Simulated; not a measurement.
# Se4Cr2Cu2, PBE: a self-consistent calculation at fixed positions

Program: an electronic-structure code (development build), plane waves with its own PAW datasets. The cell is strained, with displaced atoms. It was generated, and needn't be a real material.

## Input

Lengths are in Å, energies in eV and positions fractional. Keys for the starting density, mixing and convergence are left out.

```yaml
crystal:
  lattice:
    - [5.682264, 3.510617, 0.108814]
    - [-1.761073, 3.280228, 0.008466]
    - [-1.739453, 1.123063, 6.516702]
  atoms:
    - { symbol: Se, position: [0.11619, 0.613544, 0.788196] }
    - { symbol: Se, position: [0.635702, 0.095037, 0.793741] }
    - { symbol: Cr, position: [0.009612, 0.025097, 0.987461] }
    - { symbol: Cr, position: [0.512849, 0.488139, 0.014401] }
    - { symbol: Cu, position: [0.076042, 0.777395, 0.455463] }
    - { symbol: Cu, position: [0.556726, 0.291655, 0.423903] }
    - { symbol: Se, position: [0.379623, 0.892884, 0.212763] }
    - { symbol: Se, position: [0.867411, 0.387107, 0.22035] }
kpoints:
  mp_grid: { grid: [3, 5, 3], shift: [0.5, 0.5, 0.5] }
magnetization:
  spin_polarized: false
scf:
  occupations: { method: fermi_dirac }
  lower_state_search: "off"
hamiltonian:
  pseudopotentials: { kind: paw }
  xc: pbe
basis:
  ecutwfc: 420
```

## Result

- Free energy: -41882.1136 eV per cell, -5235.2642 eV per atom (its zero depends on the PAW datasets)
- Energy extrapolated to zero smearing: -41881.8988 eV per cell
- Valence electrons: 130
- k-points at the start of the run: 23
- Spin: not polarised

Electrons near each atom are the smooth valence density's integral over a sphere (radii in Å: Se 1.40, Cr 1.40, Cu 1.40). The spheres may overlap, only waves up to 11 Å⁻¹ are summed, and the values aren't ionic charges.

| Atom | Electrons |
|---|---|
| Se 1 | 15.25 |
| Se 2 | 15.03 |
| Cr 3 | 13.23 |
| Cr 4 | 13.29 |
| Cu 5 | 18.49 |
| Cu 6 | 18.45 |
| Se 7 | 15.15 |
| Se 8 | 15.07 |

Long-wave Fourier components of the smooth valence density, as its integral over the cell times exp(-iG·r), in electrons:

| h k l | d, Å | Re | Im |
|---|---|---|---|
| 1 0 0 | 6.606 | -0.39 | 0.35 |
| 0 0 1 | 6.528 | 5.79 | -13.5 |
| 1 0 -1 | 4.995 | -1.45 | -4.23 |
| 1 0 1 | 4.357 | -0.46 | 9.52 |
| 0 1 1 | 3.577 | -2.23 | -0.04 |
| 0 1 0 | 3.571 | -0.35 | -1.35 |
| 2 0 0 | 3.303 | 39.2 | -25.0 |
| 1 1 0 | 3.275 | 32.6 | 22.0 |
| 0 0 2 | 3.264 | 0.05 | 22.0 |
| 1 1 1 | 3.174 | -32.9 | -30.8 |
| 2 0 -1 | 3.123 | -34.7 | 23.9 |
| 1 -1 -1 | 3.118 | 30.3 | 24.2 |
| 1 0 -2 | 3.098 | 4.14 | -3.81 |
| 1 -1 0 | 3.023 | -30.3 | -28.3 |

This state isn't known to be the ground state.
